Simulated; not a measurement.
# VMg7F16, r2SCAN: a self-consistent calculation at fixed positions

Program: an electronic-structure code (development build), plane waves with its own PAW datasets. The cell is a crystal's, with a point defect. It was generated, and needn't be a real material.

## Input

Lengths are in Å, energies in eV and positions fractional. Keys for the starting density, mixing and convergence are left out.

```yaml
crystal:
  lattice:
    - [4.63012683, 4.63012683, 0.0]
    - [-4.63012683, 4.63012683, 0.0]
    - [0.0, 0.0, 6.11176741]
  atoms:
    - { symbol: V, position: [0.0, 0.0, 0.0] }
    - { symbol: Mg, position: [0.0, 0.0, 0.5] }
    - { symbol: Mg, position: [0.5, 0.5, 0.0] }
    - { symbol: Mg, position: [0.5, 0.5, 0.5] }
    - { symbol: Mg, position: [0.5, 0.0, 0.25] }
    - { symbol: Mg, position: [0.5, 0.0, 0.75] }
    - { symbol: Mg, position: [0.0, 0.5, 0.25] }
    - { symbol: Mg, position: [0.0, 0.5, 0.75] }
    - { symbol: F, position: [0.304, 0.0, 0.0] }
    - { symbol: F, position: [0.304, 0.0, 0.5] }
    - { symbol: F, position: [0.804, 0.5, 0.0] }
    - { symbol: F, position: [0.804, 0.5, 0.5] }
    - { symbol: F, position: [0.696, 0.0, 0.0] }
    - { symbol: F, position: [0.696, 0.0, 0.5] }
    - { symbol: F, position: [0.196, 0.5, 0.0] }
    - { symbol: F, position: [0.196, 0.5, 0.5] }
    - { symbol: F, position: [0.5, 0.696, 0.25] }
    - { symbol: F, position: [0.5, 0.696, 0.75] }
    - { symbol: F, position: [0.0, 0.196, 0.25] }
    - { symbol: F, position: [0.0, 0.196, 0.75] }
    - { symbol: F, position: [0.5, 0.304, 0.25] }
    - { symbol: F, position: [0.5, 0.304, 0.75] }
    - { symbol: F, position: [0.0, 0.804, 0.25] }
    - { symbol: F, position: [0.0, 0.804, 0.75] }
kpoints:
  mp_grid: { grid: [3, 3, 3], shift: [0.0, 0.0, 0.5] }
magnetization:
  spin_polarized: true
  initial_magnetization: 3.0
scf:
  occupations: { method: fermi_dirac, width: 0.0441 }
hamiltonian:
  pseudopotentials: { kind: paw }
  xc: r2scan
basis:
  ecutwfc: 500
```

## Result

- Free energy: -29400.9684 eV per cell, -1225.0403 eV per atom (its zero depends on the PAW datasets)
- Energy extrapolated to zero smearing: -29400.9684 eV per cell
- Valence electrons: 195
- k-points at the start of the run: 8
- Spin: collinear
- Total spin moment of the cell: about -3.0 μB

Electrons near each atom are the smooth valence density's integral over a sphere (radii in Å: V 1.40, Mg 1.40, F 0.96). The spheres may overlap, only waves up to 11 Å⁻¹ are summed, and the values aren't ionic charges. The spin moments are the program's own, from other spheres that don't overlap.

| Atom | Electrons | Spin moment, μB |
|---|---|---|
| V 1 | 12.78 | -2.19 |
| Mg 2 | 9.84 | 0.00 |
| Mg 3 | 9.84 | 0.00 |
| Mg 4 | 9.84 | 0.00 |
| Mg 5 | 9.84 | 0.00 |
| Mg 6 | 9.84 | 0.00 |
| Mg 7 | 9.84 | 0.00 |
| Mg 8 | 9.84 | 0.00 |
| F 9 | 6.82 | -0.02 |
| F 10 | 6.81 | 0.00 |
| F 11 | 6.81 | 0.00 |
| F 12 | 6.81 | 0.00 |
| F 13 | 6.82 | -0.02 |
| F 14 | 6.81 | 0.00 |
| F 15 | 6.81 | 0.00 |
| F 16 | 6.81 | 0.00 |
| F 17 | 6.81 | 0.00 |
| F 18 | 6.81 | 0.00 |
| F 19 | 6.82 | -0.02 |
| F 20 | 6.82 | -0.02 |
| F 21 | 6.81 | 0.00 |
| F 22 | 6.81 | 0.00 |
| F 23 | 6.82 | -0.02 |
| F 24 | 6.82 | -0.02 |

Long-wave Fourier components of the smooth valence density, as its integral over the cell times exp(-iG·r), in electrons:

| h k l | d, Å | Re | Im |
|---|---|---|---|
| 0 1 0 | 6.548 | 2.59 | 0.00 |
| 1 0 0 | 6.548 | 2.60 | 0.00 |
| 0 0 1 | 6.112 | 2.56 | 0.00 |
| 1 1 0 | 4.630 | 2.22 | 0.00 |
| 1 -1 0 | 4.630 | 2.22 | 0.00 |
| 0 1 1 | 4.468 | 2.16 | 0.00 |
| 0 1 -1 | 4.468 | 2.16 | 0.00 |
| 1 0 1 | 4.468 | 2.19 | 0.00 |
| 1 0 -1 | 4.468 | 2.19 | 0.00 |
| 1 1 1 | 3.691 | 1.84 | 0.00 |
| 1 1 -1 | 3.691 | 1.84 | 0.00 |
| 1 -1 1 | 3.691 | 1.84 | 0.00 |
| 1 -1 -1 | 3.691 | 1.84 | 0.00 |
| 0 2 0 | 3.274 | 70.2 | 0.00 |

This state isn't known to be the ground state.
